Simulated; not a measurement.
# Cd2C4N4, PBE: a self-consistent calculation at fixed positions

Program: an electronic-structure code (development build), plane waves with its own PAW datasets. The cell is a slab in vacuum. It was generated, and needn't be a real material.

## Input

Lengths are in Å, energies in eV and positions fractional. Keys for the starting density, mixing and convergence are left out.

```yaml
crystal:
  lattice:
    - [6.654725, 0.0, 0.0]
    - [0.588763, -9.181478, 0.0]
    - [0.0, 0.0, 15.284708]
  atoms:
    - { symbol: Cd, position: [0.512413, 0.870976, 0.229302] }
    - { symbol: C, position: [0.201192, 0.561818, 0.230349] }
    - { symbol: C, position: [0.202412, 0.17629, 0.229593] }
    - { symbol: C, position: [0.815027, 0.386515, 0.123122] }
    - { symbol: C, position: [0.807809, 0.894366, 0.053616] }
    - { symbol: Cd, position: [0.013465, 0.373711, 0.226889] }
    - { symbol: "N", position: [0.312058, 0.668574, 0.229784] }
    - { symbol: "N", position: [0.299583, 0.074103, 0.227188] }
    - { symbol: "N", position: [0.705128, 0.39397, 0.057648] }
    - { symbol: "N", position: [0.708365, 0.887234, 0.116321] }
kpoints:
  mp_grid: { grid: [3, 2, 1], shift: [0.0, 0.5, 0.0] }
magnetization:
  spin_polarized: false
scf:
  occupations: { method: fermi_dirac, width: 0.0883 }
  lower_state_search: "off"
hamiltonian:
  pseudopotentials: { kind: paw }
  xc: pbe
basis:
  ecutwfc: 420
```

## Result

- Free energy: -19040.5473 eV per cell, -1904.0547 eV per atom (its zero depends on the PAW datasets)
- Energy extrapolated to zero smearing: -19040.5472 eV per cell
- Valence electrons: 76
- k-points at the start of the run: 3
- Spin: not polarised

Electrons near each atom are the smooth valence density's integral over a sphere (radii in Å: Cd 1.40, C 1.06, N 1.02). The spheres may overlap, only waves up to 11 Å⁻¹ are summed, and the values aren't ionic charges.

| Atom | Electrons |
|---|---|
| Cd 1 | 18.53 |
| C 2 | 4.15 |
| C 3 | 4.80 |
| C 4 | 4.36 |
| C 5 | 4.39 |
| Cd 6 | 18.93 |
| N 7 | 5.03 |
| N 8 | 5.44 |
| N 9 | 5.01 |
| N 10 | 5.32 |

Long-wave Fourier components of the smooth valence density, as the integral over the cell of the density times exp(-iG·r), in electrons:

| h k l | d, Å | Re | Im |
|---|---|---|---|
| 0 0 1 | 15.285 | 23.0 | -65.1 |
| 0 1 0 | 9.181 | -0.16 | 0.29 |
| 0 1 1 | 7.871 | 0.22 | -0.18 |
| 0 1 -1 | 7.871 | -0.55 | -0.25 |
| 0 0 2 | 7.642 | -44.3 | -28.4 |
| 1 0 0 | 6.641 | -0.78 | 0.02 |
| 1 0 1 | 6.091 | -7.22 | 11.9 |
| 1 0 -1 | 6.091 | 7.65 | 10.1 |
| 0 1 2 | 5.874 | -0.41 | -0.49 |
| 0 1 -2 | 5.874 | 0.02 | -0.62 |
| 1 1 0 | 5.552 | -26.7 | -24.4 |
| 1 -1 0 | 5.225 | -22.3 | 27.5 |
| 1 1 1 | 5.219 | -27.4 | 23.7 |
| 1 1 -1 | 5.219 | 21.0 | -30.0 |

This state isn't known to be the ground state.
